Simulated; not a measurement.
# H, PBE: a self-consistent calculation at fixed positions

Program: an electronic-structure code (development build), plane waves with its own PAW datasets. The system is an isolated atom, molecule or cluster in a periodic box.

## Input

Lengths are in Å, energies in eV and positions fractional. Keys for the starting density, mixing and convergence are left out.

```yaml
crystal:
  lattice:
    - [9.278519, 0.0, 0.0]
    - [0.0, 6.940545, 0.0]
    - [0.0, 0.0, 8.805963]
  atoms:
    - { symbol: H, position: [0.28531, 0.463659, 0.02624] }
kpoints:
  mp_grid: { grid: [1, 1, 1], shift: [0.0, 0.0, 0.0] }
magnetization:
  spin_polarized: false
scf:
  occupations: { method: fermi_dirac }
  lower_state_search: "off"
hamiltonian:
  pseudopotentials: { kind: paw }
  xc: pbe
basis:
  ecutwfc: 420
```

## Result

- Free energy: -12.6284 eV per cell, -12.6284 eV per atom (its zero depends on the PAW datasets)
- Energy extrapolated to zero smearing: -12.5591 eV per cell
- Valence electrons: 1
- k-points at the start of the run: 1
- Spin: not polarised

Electrons near each atom are the smooth valence density's integral over a sphere (radii in Å: H 0.66). The spheres may overlap, only waves up to 11 Å⁻¹ are summed, and the values aren't ionic charges.

| Atom | Electrons |
|---|---|
| H 1 | 0.42 |

Long-wave Fourier components of the smooth valence density, as its integral over the cell times exp(-iG·r), in electrons:

| h k l | d, Å | Re | Im |
|---|---|---|---|
| 1 0 0 | 9.278 | -0.20 | -0.90 |
| 0 0 1 | 8.806 | 0.91 | -0.15 |
| 0 1 0 | 6.941 | -0.85 | -0.20 |
| 1 0 1 | 6.387 | -0.32 | -0.79 |
| 1 0 -1 | 6.387 | -0.05 | -0.85 |
| 1 1 0 | 5.558 | -0.01 | 0.81 |
| 1 -1 0 | 5.558 | 0.35 | 0.73 |
| 0 1 1 | 5.451 | -0.81 | -0.05 |
| 0 1 -1 | 5.451 | -0.75 | -0.31 |
| 1 1 1 | 4.700 | 0.12 | 0.75 |
| 1 1 -1 | 4.700 | -0.13 | 0.74 |
| 1 -1 1 | 4.700 | 0.43 | 0.62 |
| 1 -1 -1 | 4.700 | 0.21 | 0.72 |
| 2 0 0 | 4.639 | -0.68 | 0.32 |

This state isn't known to be the ground state.
